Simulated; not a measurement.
# Se6Ga4, HSE06: a self-consistent calculation at fixed positions

Program: an electronic-structure code (development build), plane waves with its own PAW datasets. The cell is strained, with displaced atoms. It was generated, and needn't be a real material.

## Input

Lengths are in Å, energies in eV and positions fractional. Keys for the starting density, mixing and convergence are left out.

```yaml
crystal:
  lattice:
    - [-6.768266, 0.0189, 0.031059]
    - [2.122944, -6.359517, -0.011739]
    - [3.356968, -0.007536, 5.861868]
  atoms:
    - { symbol: Se, position: [0.942964, 0.868384, 0.53304] }
    - { symbol: Se, position: [0.345128, 0.413429, 0.455251] }
    - { symbol: Se, position: [0.605217, 0.862064, 0.796918] }
    - { symbol: Se, position: [0.775357, 0.389226, 0.2383] }
    - { symbol: Ga, position: [0.312085, 0.987238, 0.524885] }
    - { symbol: Ga, position: [0.76771, 0.490982, 0.475296] }
    - { symbol: Ga, position: [0.559523, 0.995901, 0.161494] }
    - { symbol: Ga, position: [0.418164, 0.486151, 0.82664] }
    - { symbol: Se, position: [0.212753, 0.877524, 0.12799] }
    - { symbol: Se, position: [0.031451, 0.36785, 0.856639] }
kpoints:
  mp_grid: { grid: [2, 2, 2], shift: [0, 0, 0] }
magnetization:
  spin_polarized: false
scf:
  occupations: { method: fermi_dirac }
hamiltonian:
  pseudopotentials: { kind: paw }
  xc: hse06
basis:
  ecutwfc: 420
```

## Result

The hybrid ran on the mesh above. Its free energy and density were then corrected to a 3×3×3 mesh, by adding the change that a PBE run showed between the two meshes.

- Free energy: -47958.4273 eV per cell, -4795.8427 eV per atom (its zero depends on the PAW datasets)
- Valence electrons: 148
- k-points at the start of the run: 8
- Spin: not polarised

Electrons near each atom are the smooth valence density's integral over a sphere (radii in Å: Se 1.40, Ga 1.40). The spheres may overlap, only waves up to 11 Å⁻¹ are summed, and the values aren't ionic charges.

| Atom | Electrons |
|---|---|
| Se 1 | 15.03 |
| Se 2 | 14.94 |
| Se 3 | 15.08 |
| Se 4 | 15.59 |
| Ga 5 | 12.06 |
| Ga 6 | 12.90 |
| Ga 7 | 11.98 |
| Ga 8 | 11.89 |
| Se 9 | 15.14 |
| Se 10 | 14.95 |

Long-wave Fourier components of the smooth valence density, as the integral over the cell of the density times exp(-iG·r), in electrons:

| h k l | d, Å | Re | Im |
|---|---|---|---|
| 0 1 0 | 6.354 | -3.72 | 3.85 |
| 0 0 1 | 5.877 | -15.0 | -0.21 |
| 1 0 0 | 5.651 | -9.75 | -1.40 |
| 1 0 -1 | 5.610 | -9.97 | -2.63 |
| 1 -1 0 | 4.975 | -7.29 | -7.59 |
| 1 -1 -1 | 4.945 | 9.42 | 2.55 |
| 0 1 -1 | 4.316 | 12.3 | 4.85 |
| 0 1 1 | 4.313 | -1.21 | -6.52 |
| 1 1 0 | 3.732 | -4.68 | -13.9 |
| 1 1 -1 | 3.722 | 3.54 | 7.46 |
| 1 0 1 | 3.356 | 0.82 | -2.24 |
| 1 0 -2 | 3.331 | 17.0 | -16.8 |
| 2 -1 -1 | 3.321 | -12.9 | 24.2 |
| 2 0 -1 | 3.207 | 14.3 | -65.8 |

This state isn't known to be the ground state.
